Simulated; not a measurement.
# Hg2I6Pt, BLYP: a self-consistent calculation at fixed positions

Program: an electronic-structure code (development build), plane waves with its own PAW datasets. The cell is a known structure type with other elements put in, at an estimated volume. It was generated, and needn't be a real material.

## Input

Lengths are in Å, energies in eV and positions fractional. Keys for the starting density, mixing and convergence are left out.

```yaml
crystal:
  lattice:
    - [0.0, 5.419686, 5.419686]
    - [5.419686, 0.0, 5.419686]
    - [5.419686, 5.419686, 0.0]
  atoms:
    - { symbol: Hg, position: [0.25, 0.25, 0.25] }
    - { symbol: Hg, position: [0.75, 0.75, 0.75] }
    - { symbol: I, position: [0.2392, 0.2392, 0.7608] }
    - { symbol: I, position: [0.7608, 0.7608, 0.2392] }
    - { symbol: I, position: [0.7608, 0.2392, 0.2392] }
    - { symbol: I, position: [0.2392, 0.7608, 0.7608] }
    - { symbol: I, position: [0.2392, 0.7608, 0.2392] }
    - { symbol: I, position: [0.7608, 0.2392, 0.7608] }
    - { symbol: Pt, position: [0.0, 0.0, 0.0] }
kpoints:
  mp_grid: { grid: [3, 3, 3], shift: [0.0, 0.0, 0.0] }
magnetization:
  spin_polarized: false
scf:
  occupations: { method: fermi_dirac, width: 0.0134 }
  lower_state_search: "off"
hamiltonian:
  pseudopotentials: { kind: paw }
  xc: blyp
basis:
  ecutwfc: 420
```

## Result

- Free energy: -85414.1162 eV per cell, -9490.4574 eV per atom (its zero depends on the PAW datasets)
- Energy extrapolated to zero smearing: -85414.1101 eV per cell
- Valence electrons: 160
- k-points at the start of the run: 4
- Spin: not polarised

Electrons near each atom are the smooth valence density's integral over a sphere (radii in Å: Hg 1.40, I 1.40, Pt 1.40). The spheres may overlap, only waves up to 11 Å⁻¹ are summed, and the values aren't ionic charges.

| Atom | Electrons |
|---|---|
| Hg 1 | 18.41 |
| Hg 2 | 18.41 |
| I 3 | 15.09 |
| I 4 | 15.09 |
| I 5 | 15.09 |
| I 6 | 15.09 |
| I 7 | 15.09 |
| I 8 | 15.09 |
| Pt 9 | 17.22 |

Long-wave Fourier components of the smooth valence density, as its integral over the cell times exp(-iG·r), in electrons:

| h k l | d, Å | Re | Im |
|---|---|---|---|
| 0 1 0 | 6.258 | 21.8 | 0.00 |
| 1 0 0 | 6.258 | 21.8 | 0.00 |
| 1 1 1 | 6.258 | 21.8 | 0.00 |
| 0 0 1 | 6.258 | 21.8 | 0.00 |
| 0 1 1 | 5.420 | 9.41 | 0.00 |
| 1 0 1 | 5.420 | 9.41 | 0.00 |
| 1 1 0 | 5.420 | 9.41 | 0.00 |
| 0 1 -1 | 3.832 | 18.6 | 0.00 |
| 1 0 -1 | 3.832 | 18.6 | 0.00 |
| 1 1 2 | 3.832 | 18.6 | 0.00 |
| 1 2 1 | 3.832 | 18.6 | 0.00 |
| 1 -1 0 | 3.832 | 18.6 | 0.00 |
| 2 1 1 | 3.832 | 18.6 | 0.00 |
| 0 2 1 | 3.268 | 10.2 | 0.00 |

This state isn't known to be the ground state.
